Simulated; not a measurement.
# Nb2Li2O8Ni, r2SCAN: a self-consistent calculation at fixed positions

Program: an electronic-structure code (development build), plane waves with its own PAW datasets. The cell is a known structure type with other elements put in, at an estimated volume. It was generated, and needn't be a real material.

## Input

Lengths are in Å, energies in eV and positions fractional. Keys for the starting density, mixing and convergence are left out.

```yaml
crystal:
  lattice:
    - [4.862668, 0.0, 0.0]
    - [-2.385561, 5.012691, 0.0]
    - [0.149477, 2.16633, 5.364721]
  atoms:
    - { symbol: Nb, position: [0.2643, 0.5337, 0.6649] }
    - { symbol: Nb, position: [0.7357, 0.4663, 0.3351] }
    - { symbol: Li, position: [0.027, 0.072, 0.254] }
    - { symbol: Li, position: [0.973, 0.928, 0.746] }
    - { symbol: O, position: [0.9678, 0.2421, 0.9231] }
    - { symbol: O, position: [0.0322, 0.7579, 0.0769] }
    - { symbol: O, position: [0.5136, 0.7499, 0.81] }
    - { symbol: O, position: [0.4864, 0.2501, 0.19] }
    - { symbol: O, position: [0.5482, 0.7218, 0.3299] }
    - { symbol: O, position: [0.4518, 0.2782, 0.6701] }
    - { symbol: O, position: [0.0437, 0.7276, 0.543] }
    - { symbol: O, position: [0.9563, 0.2724, 0.457] }
    - { symbol: Ni, position: [0.5, 0.0, 0.0] }
kpoints:
  mp_grid: { grid: [4, 4, 4], shift: [0.0, 0.0, 0.0] }
magnetization:
  spin_polarized: false
scf:
  occupations: { method: tetrahedron }
  lower_state_search: "off"
hamiltonian:
  pseudopotentials: { kind: paw }
  xc: r2scan
basis:
  ecutwfc: 500
```

## Result

- Free energy: -19937.7048 eV per cell, -1533.6696 eV per atom (its zero depends on the PAW datasets)
- Valence electrons: 98
- k-points at the start of the run: 36
- Spin: not polarised

Electrons near each atom are the smooth valence density's integral over a sphere (radii in Å: Nb 1.40, Li 1.40, O 0.95, Ni 1.38). The spheres may overlap, only waves up to 11 Å⁻¹ are summed, and the values aren't ionic charges.

| Atom | Electrons |
|---|---|
| Nb 1 | 12.97 |
| Nb 2 | 12.97 |
| Li 3 | 3.64 |
| Li 4 | 3.64 |
| O 5 | 5.80 |
| O 6 | 5.80 |
| O 7 | 5.81 |
| O 8 | 5.81 |
| O 9 | 5.78 |
| O 10 | 5.78 |
| O 11 | 5.83 |
| O 12 | 5.83 |
| Ni 13 | 17.49 |

Long-wave Fourier components of the smooth valence density, as its integral over the cell times exp(-iG·r), in electrons:

| h k l | d, Å | Re | Im |
|---|---|---|---|
| 0 0 1 | 5.365 | 3.47 | 0.00 |
| 0 1 0 | 4.648 | -1.51 | 0.00 |
| 0 1 1 | 4.428 | 23.1 | 0.00 |
| 1 -1 0 | 4.309 | -13.2 | 0.00 |
| 1 0 0 | 4.307 | -12.3 | 0.00 |
| 1 0 1 | 3.732 | 1.11 | 0.00 |
| 1 -1 -1 | 3.641 | 3.18 | 0.00 |
| 1 -1 1 | 3.135 | -26.2 | 0.00 |
| 1 0 -1 | 3.078 | -25.2 | 0.00 |
| 0 1 -1 | 3.001 | 25.0 | 0.00 |
| 0 1 2 | 2.826 | 16.4 | 0.00 |
| 1 1 1 | 2.728 | -23.4 | 0.00 |
| 1 -2 -1 | 2.692 | -22.6 | 0.00 |
| 0 0 2 | 2.682 | 4.79 | 0.00 |

This state isn't known to be the ground state.
